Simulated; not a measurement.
# ReLuO6Ba2, PBE: a self-consistent calculation at fixed positions

Program: an electronic-structure code (development build), plane waves with its own PAW datasets. The cell is a known structure type with other elements put in, then strained and with its atoms displaced. It was generated, and needn't be a real material.

## Input

Lengths are in Å, energies in eV and positions fractional. Keys for the starting density, mixing and convergence are left out.

```yaml
crystal:
  lattice:
    - [-0.081846, 4.134685, 4.105229]
    - [4.283447, -0.159631, 4.183014]
    - [4.258678, 4.187701, -0.134862]
  atoms:
    - { symbol: Re, position: [0.983873, 0.998328, 0.024322] }
    - { symbol: Lu, position: [0.494306, 0.494946, 0.512718] }
    - { symbol: O, position: [0.759693, 0.23673, 0.262913] }
    - { symbol: O, position: [0.252678, 0.744266, 0.228275] }
    - { symbol: O, position: [0.220323, 0.765012, 0.744523] }
    - { symbol: O, position: [0.759865, 0.287408, 0.710969] }
    - { symbol: O, position: [0.276964, 0.207351, 0.778175] }
    - { symbol: O, position: [0.74187, 0.784432, 0.237891] }
    - { symbol: Ba, position: [0.27164, 0.179706, 0.27476] }
    - { symbol: Ba, position: [0.709564, 0.722675, 0.808676] }
kpoints:
  mp_grid: { grid: [4, 4, 4], shift: [0.0, 0.0, 0.0] }
magnetization:
  spin_polarized: false
scf:
  occupations: { method: fermi_dirac }
  lower_state_search: "off"
hamiltonian:
  pseudopotentials: { kind: paw }
  xc: pbe
basis:
  ecutwfc: 420
```

## Result

- Free energy: -40913.8915 eV per cell, -4091.3892 eV per atom (its zero depends on the PAW datasets)
- Energy extrapolated to zero smearing: -40913.7773 eV per cell
- Valence electrons: 96
- k-points at the start of the run: 36
- Spin: not polarised

Electrons near each atom are the smooth valence density's integral over a sphere (radii in Å: Re 1.40, Lu 1.40, O 0.95, Ba 1.40). The spheres may overlap, only waves up to 11 Å⁻¹ are summed, and the values aren't ionic charges.

| Atom | Electrons |
|---|---|
| Re 1 | 13.68 |
| Lu 2 | 23.44 |
| O 3 | 5.65 |
| O 4 | 5.67 |
| O 5 | 5.63 |
| O 6 | 5.67 |
| O 7 | 5.65 |
| O 8 | 5.71 |
| Ba 9 | 7.39 |
| Ba 10 | 7.38 |

Long-wave Fourier components of the smooth valence density, as the integral over the cell of the density times exp(-iG·r), in electrons:

| h k l | d, Å | Re | Im |
|---|---|---|---|
| 0 1 0 | 5.013 | -5.88 | 0.12 |
| 0 0 1 | 4.976 | -8.28 | -0.45 |
| 1 0 0 | 4.889 | -11.8 | 0.34 |
| 1 1 1 | 4.766 | -10.1 | -0.21 |
| 0 1 1 | 4.311 | 30.3 | -1.97 |
| 1 0 1 | 4.236 | 30.0 | -1.52 |
| 1 1 0 | 4.207 | 30.7 | -1.94 |
| 0 1 -1 | 3.063 | 23.4 | 9.25 |
| 1 -1 0 | 3.061 | 22.6 | -2.75 |
| 1 0 -1 | 3.033 | 22.1 | 3.39 |
| 1 2 1 | 2.990 | 22.3 | 2.58 |
| 1 1 2 | 2.984 | 22.7 | -7.68 |
| 2 1 1 | 2.912 | 22.1 | 3.91 |
| 0 2 1 | 2.610 | -10.7 | -1.26 |

This state isn't known to be the ground state.
